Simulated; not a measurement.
# Tb2F2Cl2C, a composed functional: a self-consistent calculation at fixed positions

Program: an electronic-structure code (development build), plane waves with its own PAW datasets. The cell is a known structure type with other elements put in, at an estimated volume. It was generated, and needn't be a real material.

## Input

Lengths are in Å, energies in eV and positions fractional. Keys for the starting density, mixing and convergence are left out.

```yaml
crystal:
  lattice:
    - [0.0, 4.19797142, 0.0]
    - [4.77369261, -2.09898521, 0.0]
    - [0.99782077, 0.0, -7.09809374]
  atoms:
    - { symbol: Tb, position: [0.31846, 0.63692, 0.26961] }
    - { symbol: Tb, position: [0.68154, 0.36308, 0.73039] }
    - { symbol: F, position: [0.1163, 0.2326, 0.5527] }
    - { symbol: F, position: [0.8837, 0.7674, 0.4473] }
    - { symbol: Cl, position: [0.3705, 0.741, 0.8504] }
    - { symbol: Cl, position: [0.6295, 0.259, 0.1496] }
    - { symbol: C, position: [0.0, 0.0, 0.5] }
kpoints:
  mp_grid: { grid: [5, 4, 3], shift: [0.0, 0.5, 0.0] }
magnetization:
  spin_polarized: false
scf:
  occupations: { method: fermi_dirac }
  lower_state_search: "off"
hamiltonian:
  pseudopotentials: { kind: paw }
  xc: { exchange: { pbe: 0.24, b88: 0.76 }, correlation: lyp }
basis:
  ecutwfc: 420
```

## Result

- Free energy: -23942.4589 eV per cell, -3420.3513 eV per atom (its zero depends on the PAW datasets)
- Energy extrapolated to zero smearing: -23941.9731 eV per cell
- Valence electrons: 70
- k-points at the start of the run: 30
- Spin: not polarised

Electrons near each atom are the smooth valence density's integral over a sphere (radii in Å: Tb 1.40, F 0.96, Cl 1.28, C 1.06). The spheres may overlap, only waves up to 11 Å⁻¹ are summed, and the values aren't ionic charges.

| Atom | Electrons |
|---|---|
| Tb 1 | 16.87 |
| Tb 2 | 16.87 |
| F 3 | 7.04 |
| F 4 | 7.04 |
| Cl 5 | 6.25 |
| Cl 6 | 6.25 |
| C 7 | 5.95 |

Long-wave Fourier components of the smooth valence density, as its integral over the cell times exp(-iG·r), in electrons:

| h k l | d, Å | Re | Im |
|---|---|---|---|
| 0 0 1 | 7.098 | -13.0 | 0.00 |
| 0 1 0 | 4.727 | -15.6 | 0.00 |
| 0 1 1 | 4.215 | 14.9 | 0.00 |
| 1 0 0 | 3.837 | -6.35 | 0.00 |
| 1 -1 0 | 3.837 | -6.35 | 0.00 |
| 0 1 -1 | 3.704 | -18.8 | 0.00 |
| 0 0 2 | 3.549 | -16.4 | 0.00 |
| 1 0 1 | 3.458 | -28.5 | 0.00 |
| 1 -1 -1 | 3.458 | -28.5 | 0.00 |
| 1 0 -1 | 3.298 | 3.40 | 0.00 |
| 1 -1 1 | 3.298 | 3.40 | 0.00 |
| 0 1 2 | 3.049 | 0.50 | 0.00 |
| 1 0 2 | 2.682 | 22.4 | 0.00 |
| 1 -1 -2 | 2.682 | 22.4 | 0.00 |

This state isn't known to be the ground state.
